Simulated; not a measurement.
# HgAs2O6, r2SCAN: a self-consistent calculation at fixed positions

Program: an electronic-structure code (development build), plane waves with its own PAW datasets. The cell is disordered. It was generated, and needn't be a real material.

## Input

Lengths are in Å, energies in eV and positions fractional. Keys for the starting density, mixing and convergence are left out.

```yaml
crystal:
  lattice:
    - [4.136907, 0.38502, -0.038371]
    - [-0.698669, 5.172796, -0.010028]
    - [-0.396123, -1.127336, 5.030747]
  atoms:
    - { symbol: Hg, position: [0.54691, 0.018803, 0.985135] }
    - { symbol: As, position: [0.640841, 0.249719, 0.536068] }
    - { symbol: As, position: [0.03503, 0.8515, 0.570437] }
    - { symbol: O, position: [0.296284, 0.577923, 0.019652] }
    - { symbol: O, position: [0.504994, 0.778853, 0.35983] }
    - { symbol: O, position: [0.044161, 0.239646, 0.899968] }
    - { symbol: O, position: [0.931234, 0.47124, 0.225985] }
    - { symbol: O, position: [0.167272, 0.441118, 0.639919] }
    - { symbol: O, position: [0.092476, 0.130208, 0.269074] }
kpoints:
  mp_grid: { grid: [5, 4, 4], shift: [0.0, 0.5, 0.0] }
magnetization:
  spin_polarized: false
scf:
  occupations: { method: fermi_dirac }
  lower_state_search: "off"
hamiltonian:
  pseudopotentials: { kind: paw }
  xc: r2scan
basis:
  ecutwfc: 500
```

## Result

- Free energy: -26943.2709 eV per cell, -2993.6968 eV per atom (its zero depends on the PAW datasets)
- Energy extrapolated to zero smearing: -26943.1716 eV per cell
- Valence electrons: 86
- k-points at the start of the run: 40
- Spin: not polarised

Electrons near each atom are the smooth valence density's integral over a sphere (radii in Å: Hg 1.40, As 1.40, O 0.95). The spheres may overlap, only waves up to 11 Å⁻¹ are summed, and the values aren't ionic charges.

| Atom | Electrons |
|---|---|
| Hg 1 | 18.47 |
| As 2 | 13.55 |
| As 3 | 13.64 |
| O 4 | 5.26 |
| O 5 | 5.42 |
| O 6 | 5.40 |
| O 7 | 5.30 |
| O 8 | 5.41 |
| O 9 | 5.41 |

Long-wave Fourier components of the smooth valence density, as the integral over the cell of the density times exp(-iG·r), in electrons:

| h k l | d, Å | Re | Im |
|---|---|---|---|
| 0 1 0 | 5.095 | 14.0 | -8.73 |
| 0 0 1 | 5.023 | -4.04 | 1.52 |
| 1 0 0 | 4.123 | -0.96 | -0.22 |
| 0 1 -1 | 4.033 | 3.10 | -4.63 |
| 1 0 -1 | 3.387 | -13.5 | -6.09 |
| 1 -1 0 | 3.312 | -17.8 | 3.98 |
| 0 1 1 | 3.247 | 7.39 | -0.01 |
| 1 1 0 | 3.108 | -1.29 | 8.44 |
| 1 0 1 | 3.019 | -9.35 | -2.30 |
| 1 1 -1 | 2.946 | -7.04 | -9.94 |
| 1 -1 1 | 2.824 | -4.92 | 16.9 |
| 1 -1 -1 | 2.710 | -10.4 | 17.0 |
| 0 2 0 | 2.548 | 0.04 | 3.64 |
| 0 0 2 | 2.512 | 19.9 | -6.04 |

This state isn't known to be the ground state.
